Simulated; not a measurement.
# GaHGeCaLaB6, PBE: a self-consistent calculation at fixed positions

Program: an electronic-structure code (development build), plane waves with its own PAW datasets. The cell is a stack of two films. It was generated, and needn't be a real material.

## Input

Lengths are in Å, energies in eV and positions fractional. Keys for the starting density, mixing and convergence are left out.

```yaml
crystal:
  lattice:
    - [4.256228, -0.058443, -0.004825]
    - [-0.063006, 4.578991, 0.014162]
    - [-0.00953, 0.025945, 8.377827]
  atoms:
    - { symbol: Ga, position: [0.903308, 0.744063, 0.081372] }
    - { symbol: H, position: [0.902272, 0.100302, 0.078012] }
    - { symbol: Ge, position: [0.90813, 0.593271, 0.397563] }
    - { symbol: Ca, position: [0.408295, 0.1679, 0.236331] }
    - { symbol: La, position: [0.548025, 0.015226, 0.837039] }
    - { symbol: B, position: [0.756033, 0.494506, 0.598245] }
    - { symbol: B, position: [0.043453, 0.203642, 0.59481] }
    - { symbol: B, position: [0.347703, 0.506751, 0.59511] }
    - { symbol: B, position: [0.048766, 0.80588, 0.602018] }
    - { symbol: B, position: [0.054653, 0.500637, 0.922963] }
    - { symbol: B, position: [0.052474, 0.505114, 0.73634] }
kpoints:
  mp_grid: { grid: [4, 4, 2], shift: [0.0, 0.0, 0.5] }
magnetization:
  spin_polarized: false
scf:
  occupations: { method: fermi_dirac, width: 0.0135 }
hamiltonian:
  pseudopotentials: { kind: paw }
  xc: pbe
basis:
  ecutwfc: 420
```

## Result

- Free energy: -17094.9076 eV per cell, -1554.0825 eV per atom (its zero depends on the PAW datasets)
- Energy extrapolated to zero smearing: -17094.9057 eV per cell
- Valence electrons: 67
- k-points at the start of the run: 16
- Spin: not polarised

Electrons near each atom are the smooth valence density's integral over a sphere (radii in Å: Ga 1.40, H 0.66, Ge 1.40, Ca 1.40, La 1.40, B 1.15). The spheres may overlap, only waves up to 11 Å⁻¹ are summed, and the values aren't ionic charges.

| Atom | Electrons |
|---|---|
| Ga 1 | 12.50 |
| H 2 | 0.66 |
| Ge 3 | 13.35 |
| Ca 4 | 8.39 |
| La 5 | 8.18 |
| B 6 | 3.54 |
| B 7 | 2.98 |
| B 8 | 3.09 |
| B 9 | 3.16 |
| B 10 | 3.04 |
| B 11 | 3.66 |

Long-wave Fourier components of the smooth valence density, as its integral over the cell times exp(-iG·r), in electrons:

| h k l | d, Å | Re | Im |
|---|---|---|---|
| 0 0 1 | 8.378 | -0.04 | -4.99 |
| 0 1 0 | 4.578 | -6.59 | 9.90 |
| 1 0 0 | 4.255 | 13.7 | 8.59 |
| 0 0 2 | 4.189 | 1.38 | -0.86 |
| 0 1 1 | 4.027 | 14.6 | 5.80 |
| 0 1 -1 | 4.007 | 8.60 | 0.30 |
| 1 0 -1 | 3.797 | -6.17 | 6.15 |
| 1 0 1 | 3.791 | -0.43 | -3.46 |
| 1 -1 0 | 3.160 | -3.83 | -20.7 |
| 0 1 2 | 3.100 | -5.10 | 7.07 |
| 0 1 -2 | 3.081 | -8.80 | 15.0 |
| 1 1 0 | 3.075 | -24.4 | 12.0 |
| 1 0 -2 | 2.988 | 14.7 | 9.18 |
| 1 0 2 | 2.982 | 10.8 | 4.39 |

This state isn't known to be the ground state.
